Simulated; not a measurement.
# SBeF3P, Hartree-Fock: a self-consistent calculation at fixed positions

Program: an electronic-structure code (development build), plane waves with its own PAW datasets. The cell is a crystal's, with a point defect. It was generated, and needn't be a real material.

## Input

Lengths are in Å, energies in eV and positions fractional. Keys for the starting density, mixing and convergence are left out.

```yaml
crystal:
  lattice:
    - [0.036691, 5.097551, -0.10858]
    - [4.957636, 0.036691, -0.054563]
    - [2.539088, 2.650551, -4.040768]
  atoms:
    - { symbol: S, position: [0.017998, 0.027238, 0.954683] }
    - { symbol: Be, position: [0.726033, 0.233385, 0.479415] }
    - { symbol: F, position: [0.329037, 0.985433, 0.769932] }
    - { symbol: F, position: [0.970925, 0.131746, 0.23918] }
    - { symbol: F, position: [0.889554, 0.226963, 0.748156] }
    - { symbol: P, position: [0.767395, 0.598326, 0.263897] }
kpoints:
  mp_grid: { grid: [3, 3, 3], shift: [0, 0, 0] }
magnetization:
  spin_polarized: false
scf:
  occupations: { method: fermi_dirac }
hamiltonian:
  pseudopotentials: { kind: paw }
  xc: hf
basis:
  ecutwfc: 420
```

## Result

The hybrid ran on the mesh above. Its free energy and density were then corrected to a 4×4×5 mesh, by adding the change that a PBE run showed between the two meshes.

- Free energy: -4106.4813 eV per cell, -684.4135 eV per atom (its zero depends on the PAW datasets)
- Valence electrons: 34
- k-points at the start of the run: 14
- Spin: not polarised

Electrons near each atom are the smooth valence density's integral over a sphere (radii in Å: S 1.32, Be 1.31, F 0.96, P 1.39). The spheres may overlap, only waves up to 11 Å⁻¹ are summed, and the values aren't ionic charges.

| Atom | Electrons |
|---|---|
| S 1 | 8.42 |
| Be 2 | 3.68 |
| F 3 | 7.09 |
| F 4 | 6.98 |
| F 5 | 6.99 |
| P 6 | 5.52 |

Long-wave Fourier components of the smooth valence density, as its integral over the cell times exp(-iG·r), in electrons:

| h k l | d, Å | Re | Im |
|---|---|---|---|
| 1 0 1 | 4.367 | 9.74 | -5.92 |
| 0 1 1 | 4.241 | 7.41 | 6.01 |
| 1 0 0 | 4.203 | 11.8 | 3.21 |
| 0 1 0 | 4.161 | 11.8 | -9.73 |
| 0 0 1 | 3.956 | 3.30 | 3.63 |
| 1 1 1 | 3.577 | 6.07 | -1.98 |
| 1 -1 0 | 3.528 | 0.49 | 3.17 |
| 1 1 2 | 2.715 | -1.86 | 11.5 |
| 1 -1 1 | 2.652 | 4.86 | -8.19 |
| 1 -1 -1 | 2.615 | -0.97 | 8.11 |
| 1 1 0 | 2.596 | 6.69 | -12.6 |
| 2 0 1 | 2.547 | -4.82 | -4.67 |
| 0 2 1 | 2.478 | -3.19 | -0.29 |
| 1 0 2 | 2.383 | -3.96 | -1.17 |

This state isn't known to be the ground state.
